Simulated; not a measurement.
# S2Ag2NiCu, r2SCAN: a self-consistent calculation at fixed positions

Program: an electronic-structure code (development build), plane waves with its own PAW datasets. The cell is a crystal's, with a point defect. It was generated, and needn't be a real material.

## Input

Lengths are in Å, energies in eV and positions fractional. Keys for the starting density, mixing and convergence are left out.

```yaml
crystal:
  lattice:
    - [2.08307, 3.314978, 0.043076]
    - [1.979717, -3.251973, 0.018054]
    - [-0.120302, -0.030019, -7.765459]
  atoms:
    - { symbol: S, position: [0.778283, 0.182829, 0.757442] }
    - { symbol: S, position: [0.160107, 0.771522, 0.241804] }
    - { symbol: Ag, position: [0.983133, 0.991985, 0.99735] }
    - { symbol: Ag, position: [0.982595, 0.974303, 0.488378] }
    - { symbol: Ni, position: [0.472617, 0.577235, 0.725179] }
    - { symbol: Cu, position: [0.532071, 0.450232, 0.24392] }
kpoints:
  mp_grid: { grid: [5, 5, 3], shift: [0.0, 0.5, 0.0] }
magnetization:
  spin_polarized: false
scf:
  occupations: { method: fermi_dirac, width: 0.0725 }
  lower_state_search: "off"
hamiltonian:
  pseudopotentials: { kind: paw }
  xc: r2scan
basis:
  ecutwfc: 500
```

## Result

- Free energy: -29496.2256 eV per cell, -4916.0376 eV per atom (its zero depends on the PAW datasets)
- Energy extrapolated to zero smearing: -29496.2007 eV per cell
- Valence electrons: 87
- k-points at the start of the run: 38
- Spin: not polarised

Electrons near each atom are the smooth valence density's integral over a sphere (radii in Å: S 1.32, Ag 1.40, Ni 1.38, Cu 1.40). The spheres may overlap, only waves up to 11 Å⁻¹ are summed, and the values aren't ionic charges.

| Atom | Electrons |
|---|---|
| S 1 | 5.68 |
| S 2 | 5.70 |
| Ag 3 | 18.25 |
| Ag 4 | 18.15 |
| Ni 5 | 17.76 |
| Cu 6 | 18.78 |

Long-wave Fourier components of the smooth valence density, as its integral over the cell times exp(-iG·r), in electrons:

| h k l | d, Å | Re | Im |
|---|---|---|---|
| 0 0 1 | 7.763 | -1.41 | -2.18 |
| 0 0 2 | 3.881 | -8.37 | -3.25 |
| 1 0 0 | 3.502 | 0.47 | 4.09 |
| 0 1 0 | 3.406 | 1.60 | 5.22 |
| 1 -1 0 | 3.282 | 46.4 | 1.03 |
| 1 0 -1 | 3.228 | 1.64 | 1.25 |
| 1 0 1 | 3.157 | 1.95 | -0.32 |
| 0 1 -1 | 3.144 | 7.15 | -4.64 |
| 0 1 1 | 3.094 | -3.97 | -0.58 |
| 1 -1 -1 | 3.031 | 17.3 | 2.68 |
| 1 -1 1 | 3.016 | -20.0 | -3.09 |
| 1 0 -2 | 2.640 | 47.5 | -5.34 |
| 0 1 -2 | 2.588 | 43.0 | -5.72 |
| 0 0 3 | 2.587 | 3.80 | 0.39 |

This state isn't known to be the ground state.
